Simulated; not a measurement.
# Pd3LuB, PBE: a self-consistent calculation at fixed positions

Program: an electronic-structure code (development build), plane waves with its own PAW datasets. The cell is strained, with displaced atoms. It was generated, and needn't be a real material.

## Input

Lengths are in Å, energies in eV and positions fractional. Keys for the starting density, mixing and convergence are left out.

```yaml
crystal:
  lattice:
    - [4.064407, -0.005375, -0.012889]
    - [-0.005375, 4.008073, -0.005671]
    - [-0.012889, -0.005671, 4.028199]
  atoms:
    - { symbol: Pd, position: [0.025193, 0.497699, 0.498524] }
    - { symbol: Pd, position: [0.504164, 0.003158, 0.501091] }
    - { symbol: Pd, position: [0.476888, 0.51465, 0.031701] }
    - { symbol: Lu, position: [0.012992, 0.002093, 0.995747] }
    - { symbol: B, position: [0.461048, 0.482352, 0.479149] }
kpoints:
  mp_grid: { grid: [5, 5, 5], shift: [0.0, 0.0, 0.0] }
magnetization:
  spin_polarized: false
scf:
  occupations: { method: fermi_dirac }
  lower_state_search: "off"
hamiltonian:
  pseudopotentials: { kind: paw }
  xc: pbe
basis:
  ecutwfc: 420
```

## Result

- Free energy: -35807.3161 eV per cell, -7161.4632 eV per atom (its zero depends on the PAW datasets)
- Energy extrapolated to zero smearing: -35807.2715 eV per cell
- Valence electrons: 82
- k-points at the start of the run: 63
- Spin: not polarised

Electrons near each atom are the smooth valence density's integral over a sphere (radii in Å: Pd 1.40, Lu 1.40, B 1.15). The spheres may overlap, only waves up to 11 Å⁻¹ are summed, and the values aren't ionic charges.

| Atom | Electrons |
|---|---|
| Pd 1 | 17.98 |
| Pd 2 | 17.90 |
| Pd 3 | 17.98 |
| Lu 4 | 23.10 |
| B 5 | 4.29 |

Long-wave Fourier components of the smooth valence density, as its integral over the cell times exp(-iG·r), in electrons:

| h k l | d, Å | Re | Im |
|---|---|---|---|
| 1 0 0 | 4.064 | 3.86 | -6.02 |
| 0 0 1 | 4.028 | 3.63 | -2.55 |
| 0 1 0 | 4.008 | 3.98 | 0.32 |
| 1 0 -1 | 2.870 | 7.50 | -3.81 |
| 1 -1 0 | 2.858 | 6.56 | 3.69 |
| 1 0 1 | 2.852 | 6.77 | 1.51 |
| 1 1 0 | 2.850 | 6.70 | 1.64 |
| 0 1 -1 | 2.845 | 6.80 | -1.69 |
| 0 1 1 | 2.837 | 7.17 | 4.35 |
| 1 1 -1 | 2.334 | 40.3 | -1.43 |
| 1 -1 -1 | 2.333 | 39.7 | 0.84 |
| 1 -1 1 | 2.328 | 40.6 | -2.14 |
| 1 1 1 | 2.320 | 40.4 | -4.47 |
| 2 0 0 | 2.032 | 35.0 | -2.38 |

This state isn't known to be the ground state.
